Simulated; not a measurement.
# Ca2Cu2F8, PBE +U: a self-consistent calculation at fixed positions

Program: an electronic-structure code (development build), plane waves with its own PAW datasets. The cell matches entry 1534090 of the Crystallography Open Database, at 1.001 times its volume per atom.

## Input

Lengths are in Å, energies in eV and positions fractional. Keys for the starting density, mixing and convergence are left out.

```yaml
crystal:
  lattice:
    - [-2.68937089, 2.68937089, 5.16167148]
    - [2.68937089, -2.68937089, 5.16167148]
    - [2.68937089, 2.68937089, -5.16167148]
  atoms:
    - { symbol: Ca, position: [0.25, 0.25, 0.0] }
    - { symbol: Ca, position: [0.75, 0.75, 0.0] }
    - { symbol: Cu, position: [0.5, 0.0, 0.5], spin: 1.0 }
    - { symbol: Cu, position: [0.0, 0.5, 0.5], spin: 1.0 }
    - { symbol: F, position: [0.8038, 0.3038, 0.8514] }
    - { symbol: F, position: [0.3038, 0.4524, 0.5] }
    - { symbol: F, position: [0.4524, 0.9524, 0.1486] }
    - { symbol: F, position: [0.9524, 0.8038, 0.5] }
    - { symbol: F, position: [0.6962, 0.5476, 0.5] }
    - { symbol: F, position: [0.1962, 0.6962, 0.1486] }
    - { symbol: F, position: [0.0476, 0.1962, 0.5] }
    - { symbol: F, position: [0.5476, 0.0476, 0.8514] }
kpoints:
  mp_grid: { grid: [4, 4, 5], shift: [0.0, 0.0, 0.0] }
magnetization:
  spin_polarized: true
scf:
  occupations: { method: fermi_dirac }
  lower_state_search: "off"
hamiltonian:
  pseudopotentials: { kind: paw }
  xc: pbe
  hubbard:
    projectors: all-electron-ortho-atomic
    sites: [{ species: Cu, l: d, u: 5.47, j: 0.97 }]
basis:
  ecutwfc: 420
```

## Result

- Free energy: -23360.2561 eV per cell, -1946.6880 eV per atom (its zero depends on the PAW datasets)
- Energy extrapolated to zero smearing: -23360.2561 eV per cell
- Valence electrons: 114
- k-points at the start of the run: 27
- Spin: collinear
- Total spin moment of the cell: about 2.0 μB

Electrons near each atom are the smooth valence density's integral over a sphere (radii in Å: Ca 1.40, Cu 1.40, F 0.96). The spheres may overlap, only waves up to 11 Å⁻¹ are summed, and the values aren't ionic charges. The spin moments are the program's own, from other spheres that don't overlap.

| Atom | Electrons | Spin moment, μB |
|---|---|---|
| Ca 1 | 8.57 | 0.00 |
| Ca 2 | 8.57 | 0.00 |
| Cu 3 | 19.09 | 0.75 |
| Cu 4 | 19.08 | 0.75 |
| F 5 | 6.74 | 0.06 |
| F 6 | 6.74 | 0.06 |
| F 7 | 6.74 | 0.06 |
| F 8 | 6.74 | 0.06 |
| F 9 | 6.74 | 0.06 |
| F 10 | 6.74 | 0.06 |
| F 11 | 6.74 | 0.06 |
| F 12 | 6.74 | 0.06 |

Long-wave Fourier components of the smooth valence density, as its integral over the cell times exp(-iG·r), in electrons:

| h k l | d, Å | Re | Im |
|---|---|---|---|
| 1 1 -1 | 5.162 | 16.2 | 0.00 |
| 0 0 1 | 3.803 | -27.9 | 0.00 |
| 1 -1 0 | 3.803 | -27.9 | 0.00 |
| 0 2 -1 | 3.062 | -40.1 | 0.00 |
| 1 1 0 | 3.062 | -40.1 | 0.00 |
| 1 1 -2 | 3.062 | -40.1 | 0.00 |
| 2 0 -1 | 3.062 | -40.1 | 0.00 |
| 1 -1 1 | 2.689 | 12.9 | 0.00 |
| 1 -1 -1 | 2.689 | 12.9 | 0.00 |
| 2 2 -2 | 2.581 | -3.40 | 0.00 |
| 0 2 0 | 2.385 | 17.3 | 0.00 |
| 0 2 -2 | 2.385 | 17.3 | 0.00 |
| 2 0 0 | 2.385 | 17.3 | 0.00 |
| 2 0 -2 | 2.385 | 17.3 | 0.00 |

This state isn't known to be the ground state.
